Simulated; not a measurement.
# Br4Rb2I2Pd, HSE06: a self-consistent calculation at fixed positions

Program: an electronic-structure code (development build), plane waves with its own PAW datasets. The cell is strained, with displaced atoms. It was generated, and needn't be a real material.

## Input

Lengths are in Å, energies in eV and positions fractional. Keys for the starting density, mixing and convergence are left out.

```yaml
crystal:
  lattice:
    - [-4.332215, 4.179646, 4.466889]
    - [4.272018, -4.234987, 4.462362]
    - [4.347539, 4.25031, -4.51847]
  atoms:
    - { symbol: Br, position: [0.195474, 0.174221, 0.431856] }
    - { symbol: Br, position: [0.217322, 0.798013, 0.983578] }
    - { symbol: Br, position: [0.800409, 0.778921, 0.616258] }
    - { symbol: Br, position: [0.812359, 0.168105, 0.99031] }
    - { symbol: Rb, position: [0.233016, 0.728214, 0.487317] }
    - { symbol: Rb, position: [0.721226, 0.222513, 0.478716] }
    - { symbol: I, position: [0.416302, 0.404492, 0.045908] }
    - { symbol: I, position: [0.680747, 0.671345, 0.01696] }
    - { symbol: Pd, position: [0.017891, 0.968364, 0.02248] }
kpoints:
  mp_grid: { grid: [2, 2, 2], shift: [0, 0, 0] }
magnetization:
  spin_polarized: false
scf:
  occupations: { method: gaussian, width: 0.1391 }
hamiltonian:
  pseudopotentials: { kind: paw }
  xc: hse06
basis:
  ecutwfc: 420
```

## Result

The hybrid ran on the mesh above. Its free energy and density were then corrected to a 3×3×3 mesh, by adding the change that a PBE run showed between the two meshes.

- Free energy: -39698.0709 eV per cell, -4410.8968 eV per atom (its zero depends on the PAW datasets)
- Valence electrons: 98
- k-points at the start of the run: 8
- Spin: not polarised

Electrons near each atom are the smooth valence density's integral over a sphere (radii in Å: Br 1.40, Rb 1.40, I 1.40, Pd 1.40). The spheres may overlap, only waves up to 11 Å⁻¹ are summed, and the values aren't ionic charges.

| Atom | Electrons |
|---|---|
| Br 1 | 6.11 |
| Br 2 | 6.26 |
| Br 3 | 6.11 |
| Br 4 | 6.13 |
| Rb 5 | 7.43 |
| Rb 6 | 7.43 |
| I 7 | 15.16 |
| I 8 | 15.17 |
| Pd 9 | 17.50 |

Long-wave Fourier components of the smooth valence density, as its integral over the cell times exp(-iG·r), in electrons:

| h k l | d, Å | Re | Im |
|---|---|---|---|
| 1 0 -1 | 6.242 | 4.33 | 2.32 |
| 0 1 -1 | 6.167 | 5.09 | 7.00 |
| 0 1 0 | 6.160 | 5.01 | 8.84 |
| 1 0 0 | 6.092 | 3.50 | 3.81 |
| 0 0 1 | 6.037 | 32.3 | -7.10 |
| 1 -1 0 | 6.016 | 33.1 | -6.48 |
| 1 1 -1 | 4.464 | 16.0 | 4.95 |
| 1 -1 -1 | 4.309 | 36.3 | 1.42 |
| 1 -1 1 | 4.215 | 34.5 | -8.70 |
| 1 1 -2 | 3.621 | 17.4 | 2.50 |
| 2 0 -1 | 3.586 | 20.3 | 5.42 |
| 0 2 -1 | 3.584 | 18.4 | 12.6 |
| 1 1 0 | 3.559 | 22.1 | 4.41 |
| 1 0 -2 | 3.552 | -2.61 | -1.16 |

This state isn't known to be the ground state.
